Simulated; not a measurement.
# Cs2PtCl6, PBE: a self-consistent calculation at fixed positions

Program: an electronic-structure code (development build), plane waves with its own PAW datasets. The cell is a slab in vacuum. It was generated, and needn't be a real material.

## Input

Lengths are in Å, energies in eV and positions fractional. Keys for the starting density, mixing and convergence are left out.

```yaml
crystal:
  lattice:
    - [7.199352, 0.0, 0.0]
    - [3.650626, 11.551849, 0.0]
    - [0.0, 0.0, 13.079551]
  atoms:
    - { symbol: Cs, position: [0.950576, 0.610834, 0.167109] }
    - { symbol: Cs, position: [0.325277, 0.869167, 0.062882] }
    - { symbol: Pt, position: [0.119386, 0.241281, 0.120383] }
    - { symbol: Cl, position: [0.840552, 0.359319, 0.062413] }
    - { symbol: Cl, position: [0.836519, 0.854952, 0.049135] }
    - { symbol: Cl, position: [0.440596, 0.104775, 0.182783] }
    - { symbol: Cl, position: [0.444443, 0.597092, 0.180997] }
    - { symbol: Cl, position: [0.320109, 0.359223, 0.061256] }
    - { symbol: Cl, position: [0.950588, 0.10914, 0.17259] }
kpoints:
  mp_grid: { grid: [3, 2, 1], shift: [0.0, 0.0, 0.0] }
magnetization:
  spin_polarized: false
scf:
  occupations: { method: fermi_dirac }
  lower_state_search: "off"
hamiltonian:
  pseudopotentials: { kind: paw }
  xc: pbe
basis:
  ecutwfc: 420
```

## Result

- Free energy: -30349.1312 eV per cell, -3372.1257 eV per atom (its zero depends on the PAW datasets)
- Energy extrapolated to zero smearing: -30348.8912 eV per cell
- Valence electrons: 78
- k-points at the start of the run: 4
- Spin: not polarised

Electrons near each atom are the smooth valence density's integral over a sphere (radii in Å: Cs 1.40, Pt 1.40, Cl 1.28). The spheres may overlap, only waves up to 11 Å⁻¹ are summed, and the values aren't ionic charges.

| Atom | Electrons |
|---|---|
| Cs 1 | 6.68 |
| Cs 2 | 6.67 |
| Pt 3 | 16.77 |
| Cl 4 | 6.20 |
| Cl 5 | 6.11 |
| Cl 6 | 6.06 |
| Cl 7 | 6.08 |
| Cl 8 | 6.08 |
| Cl 9 | 6.10 |

Long-wave Fourier components of the smooth valence density, as the integral over the cell of the density times exp(-iG·r), in electrons:

| h k l | d, Å | Re | Im |
|---|---|---|---|
| 0 0 1 | 13.080 | 52.3 | -48.0 |
| 0 1 0 | 11.552 | 0.87 | -15.7 |
| 0 1 1 | 8.658 | -10.2 | -10.8 |
| 0 1 -1 | 8.658 | 12.1 | -10.9 |
| 1 1 0 | 6.882 | -11.4 | -12.6 |
| 1 0 0 | 6.865 | 13.2 | -12.5 |
| 0 0 2 | 6.540 | 4.52 | -53.0 |
| 1 1 1 | 6.090 | -17.1 | -1.75 |
| 1 1 -1 | 6.090 | 0.40 | -15.9 |
| 1 0 1 | 6.078 | 1.62 | -16.3 |
| 1 0 -1 | 6.078 | 18.9 | -0.41 |
| 0 2 0 | 5.776 | -13.7 | -1.40 |
| 0 1 2 | 5.691 | -14.1 | -0.07 |
| 0 1 -2 | 5.691 | 15.9 | 0.14 |

This state isn't known to be the ground state.
